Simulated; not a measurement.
# O2Ce5SNi, PBEsol: a self-consistent calculation at fixed positions

Program: an electronic-structure code (development build), plane waves with its own PAW datasets. The cell is a known structure type with other elements put in, then strained and with its atoms displaced. It was generated, and needn't be a real material.

## Input

Lengths are in Å, energies in eV and positions fractional. Keys for the starting density, mixing and convergence are left out.

```yaml
crystal:
  lattice:
    - [5.197891, -0.052864, 0.010319]
    - [-0.052864, 5.1617, 0.015002]
    - [0.018335, 0.026656, 9.183513]
  atoms:
    - { symbol: O, position: [0.024551, 0.994132, 0.214864] }
    - { symbol: O, position: [0.985437, 0.000909, 0.768496] }
    - { symbol: Ce, position: [0.0094, 0.497801, 0.249245] }
    - { symbol: Ce, position: [0.514505, 0.021854, 0.249308] }
    - { symbol: Ce, position: [0.987216, 0.480503, 0.737213] }
    - { symbol: Ce, position: [0.496873, 0.014955, 0.740303] }
    - { symbol: S, position: [0.500935, 0.486455, 0.503805] }
    - { symbol: Ce, position: [0.011801, 0.011337, 0.513131] }
    - { symbol: Ni, position: [0.984431, 0.007777, 0.006143] }
kpoints:
  mp_grid: { grid: [4, 4, 2], shift: [0.0, 0.0, 0.5] }
magnetization:
  spin_polarized: false
scf:
  occupations: { method: fermi_dirac, width: 0.0561 }
  lower_state_search: "off"
hamiltonian:
  pseudopotentials: { kind: paw }
  xc: pbesol
basis:
  ecutwfc: 420
```

## Result

- Free energy: -40237.6740 eV per cell, -4470.8527 eV per atom (its zero depends on the PAW datasets)
- Energy extrapolated to zero smearing: -40237.4841 eV per cell
- Valence electrons: 96
- k-points at the start of the run: 16
- Spin: not polarised

Electrons near each atom are the smooth valence density's integral over a sphere (radii in Å: O 0.95, Ce 1.40, S 1.32, Ni 1.38). The spheres may overlap, only waves up to 11 Å⁻¹ are summed, and the values aren't ionic charges.

| Atom | Electrons |
|---|---|
| O 1 | 5.58 |
| O 2 | 5.59 |
| Ce 3 | 9.30 |
| Ce 4 | 9.30 |
| Ce 5 | 9.35 |
| Ce 6 | 9.33 |
| S 7 | 5.05 |
| Ce 8 | 9.51 |
| Ni 9 | 17.40 |

Long-wave Fourier components of the smooth valence density, as its integral over the cell times exp(-iG·r), in electrons:

| h k l | d, Å | Re | Im |
|---|---|---|---|
| 0 0 1 | 9.183 | 1.74 | 0.40 |
| 1 0 0 | 5.197 | 30.8 | 1.45 |
| 0 1 0 | 5.161 | 30.8 | -4.77 |
| 0 0 2 | 4.592 | -12.6 | -6.11 |
| 1 0 1 | 4.531 | 12.5 | 1.96 |
| 1 0 -1 | 4.515 | 15.2 | 1.93 |
| 0 1 1 | 4.510 | 14.9 | 0.43 |
| 0 1 -1 | 4.488 | 13.4 | 0.17 |
| 1 -1 0 | 3.700 | 9.59 | 1.13 |
| 1 1 0 | 3.625 | 10.2 | 0.79 |
| 1 0 2 | 3.448 | 7.40 | -2.31 |
| 0 1 2 | 3.441 | 7.41 | -2.07 |
| 1 0 -2 | 3.434 | 8.01 | 3.80 |
| 1 -1 -1 | 3.433 | 8.65 | 2.12 |

This state isn't known to be the ground state.
